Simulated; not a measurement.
# Li2O8P2Ni2, a composed functional: a self-consistent calculation at fixed positions

Program: an electronic-structure code (development build), plane waves with its own PAW datasets. The cell matches entry 7222396 of the Crystallography Open Database, at 1.031 times its volume per atom.

## Input

Lengths are in Å, energies in eV and positions fractional. Keys for the starting density, mixing and convergence are left out.

```yaml
crystal:
  lattice:
    - [2.70671591, 4.10564045, 0.0]
    - [2.70671591, -4.10564045, 0.0]
    - [0.0, 0.0, -6.1874576]
  atoms:
    - { symbol: Li, position: [0.675, 0.325, 0.75] }
    - { symbol: Li, position: [0.325, 0.675, 0.25] }
    - { symbol: O, position: [0.246, 0.754, 0.956] }
    - { symbol: O, position: [0.754, 0.246, 0.456] }
    - { symbol: O, position: [0.754, 0.246, 0.044] }
    - { symbol: O, position: [0.246, 0.754, 0.544] }
    - { symbol: P, position: [0.3504, 0.6496, 0.75] }
    - { symbol: P, position: [0.6496, 0.3504, 0.25] }
    - { symbol: O, position: [0.693, 0.761, 0.75] }
    - { symbol: O, position: [0.307, 0.239, 0.25] }
    - { symbol: O, position: [0.761, 0.693, 0.25] }
    - { symbol: O, position: [0.239, 0.307, 0.75] }
    - { symbol: Ni, position: [0.0, 0.0, 0.0] }
    - { symbol: Ni, position: [0.0, 0.0, 0.5] }
kpoints:
  mp_grid: { grid: [4, 4, 3], shift: [0.0, 0.0, 0.5] }
magnetization:
  spin_polarized: false
scf:
  occupations: { method: fermi_dirac }
  lower_state_search: "off"
hamiltonian:
  pseudopotentials: { kind: paw }
  xc: { exchange: r2scan, correlation: pbesol }
basis:
  ecutwfc: 500
```

## Result

- Free energy: -18199.8735 eV per cell, -1299.9910 eV per atom (its zero depends on the PAW datasets)
- Energy extrapolated to zero smearing: -18199.7029 eV per cell
- Valence electrons: 100
- k-points at the start of the run: 14
- Spin: not polarised

Electrons near each atom are the smooth valence density's integral over a sphere (radii in Å: Li 1.40, O 0.95, P 1.39, Ni 1.38). The spheres may overlap, only waves up to 11 Å⁻¹ are summed, and the values aren't ionic charges.

| Atom | Electrons |
|---|---|
| Li 1 | 3.38 |
| Li 2 | 3.38 |
| O 3 | 5.96 |
| O 4 | 5.96 |
| O 5 | 5.96 |
| O 6 | 5.96 |
| P 7 | 9.67 |
| P 8 | 9.67 |
| O 9 | 5.94 |
| O 10 | 5.94 |
| O 11 | 5.94 |
| O 12 | 5.94 |
| Ni 13 | 17.38 |
| Ni 14 | 17.38 |

Long-wave Fourier components of the smooth valence density, as its integral over the cell times exp(-iG·r), in electrons:

| h k l | d, Å | Re | Im |
|---|---|---|---|
| 0 1 0 | 4.520 | 23.2 | 0.00 |
| 1 0 0 | 4.520 | 23.2 | 0.00 |
| 1 -1 0 | 4.106 | 24.2 | 0.00 |
| 0 1 1 | 3.650 | -5.90 | 0.00 |
| 0 1 -1 | 3.650 | 5.90 | 0.00 |
| 1 0 1 | 3.650 | 5.90 | 0.00 |
| 1 0 -1 | 3.650 | -5.90 | 0.00 |
| 1 -1 1 | 3.421 | -8.19 | 0.00 |
| 1 -1 -1 | 3.421 | 8.19 | 0.00 |
| 0 0 2 | 3.094 | 17.9 | 0.00 |
| 1 1 0 | 2.707 | 32.1 | 0.00 |
| 0 1 2 | 2.553 | 30.2 | 0.00 |
| 0 1 -2 | 2.553 | 30.2 | 0.00 |
| 1 0 2 | 2.553 | 30.2 | 0.00 |

This state isn't known to be the ground state.
